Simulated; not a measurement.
# TmIn3Ba2Cd2Sb2F2, RPBE: a self-consistent calculation at fixed positions

Program: an electronic-structure code (development build), plane waves with its own PAW datasets. The cell is a stack of two films. It was generated, and needn't be a real material.

## Input

Lengths are in Å, energies in eV and positions fractional. Keys for the starting density, mixing and convergence are left out.

```yaml
crystal:
  lattice:
    - [4.585084, 0.016982, 0.025942]
    - [-0.016982, -4.517524, -0.05713]
    - [0.084804, 0.186756, 15.044038]
  atoms:
    - { symbol: Tm, position: [0.597273, 0.584688, 0.228571] }
    - { symbol: In, position: [0.085232, 0.589144, 0.07771] }
    - { symbol: In, position: [0.603122, 0.089754, 0.078165] }
    - { symbol: In, position: [0.074527, 0.095116, 0.229489] }
    - { symbol: Ba, position: [0.071682, 0.024816, 0.633615] }
    - { symbol: Ba, position: [0.560333, 0.522129, 0.81733] }
    - { symbol: Cd, position: [0.567087, 0.025682, 0.399189] }
    - { symbol: Cd, position: [0.078694, 0.520114, 0.39744] }
    - { symbol: Sb, position: [0.079325, 0.012989, 0.920736] }
    - { symbol: Sb, position: [0.575969, 0.512484, 0.518423] }
    - { symbol: F, position: [0.567922, 0.030911, 0.723047] }
    - { symbol: F, position: [0.065109, 0.532924, 0.721097] }
kpoints:
  mp_grid: { grid: [4, 4, 2], shift: [0.0, 0.5, 0.0] }
magnetization:
  spin_polarized: false
scf:
  occupations: { method: fermi_dirac }
  lower_state_search: "off"
hamiltonian:
  pseudopotentials: { kind: paw }
  xc: rpbe
basis:
  ecutwfc: 420
```

## Result

- Free energy: -72802.1486 eV per cell, -6066.8457 eV per atom (its zero depends on the PAW datasets)
- Energy extrapolated to zero smearing: -72801.9471 eV per cell
- Valence electrons: 166
- k-points at the start of the run: 16
- Spin: not polarised

Electrons near each atom are the smooth valence density's integral over a sphere (radii in Å: Tm 1.40, In 1.40, Ba 1.40, Cd 1.40, Sb 1.40, F 0.96). The spheres may overlap, only waves up to 11 Å⁻¹ are summed, and the values aren't ionic charges.

| Atom | Electrons |
|---|---|
| Tm 1 | 20.89 |
| In 2 | 11.41 |
| In 3 | 11.41 |
| In 4 | 11.48 |
| Ba 5 | 7.38 |
| Ba 6 | 7.38 |
| Cd 7 | 18.74 |
| Cd 8 | 18.71 |
| Sb 9 | 13.10 |
| Sb 10 | 13.19 |
| F 11 | 6.71 |
| F 12 | 6.71 |

Long-wave Fourier components of the smooth valence density, as its integral over the cell times exp(-iG·r), in electrons:

| h k l | d, Å | Re | Im |
|---|---|---|---|
| 0 0 1 | 15.040 | -11.0 | -32.2 |
| 0 0 2 | 7.520 | -6.42 | 9.16 |
| 0 0 3 | 5.013 | -2.87 | -18.1 |
| 1 0 0 | 4.585 | -6.80 | 5.75 |
| 0 1 0 | 4.516 | -8.20 | 3.38 |
| 1 0 1 | 4.399 | 21.3 | 4.09 |
| 1 0 -1 | 4.372 | 5.53 | -14.1 |
| 0 1 -1 | 4.356 | 10.3 | -11.1 |
| 0 1 1 | 4.296 | 17.8 | 11.5 |
| 1 0 2 | 3.934 | 9.91 | -1.78 |
| 0 1 -2 | 3.915 | 4.62 | -9.01 |
| 1 0 -2 | 3.895 | -0.74 | -7.69 |
| 0 1 2 | 3.830 | 7.08 | 0.96 |
| 0 0 4 | 3.760 | -0.34 | 22.8 |

This state isn't known to be the ground state.
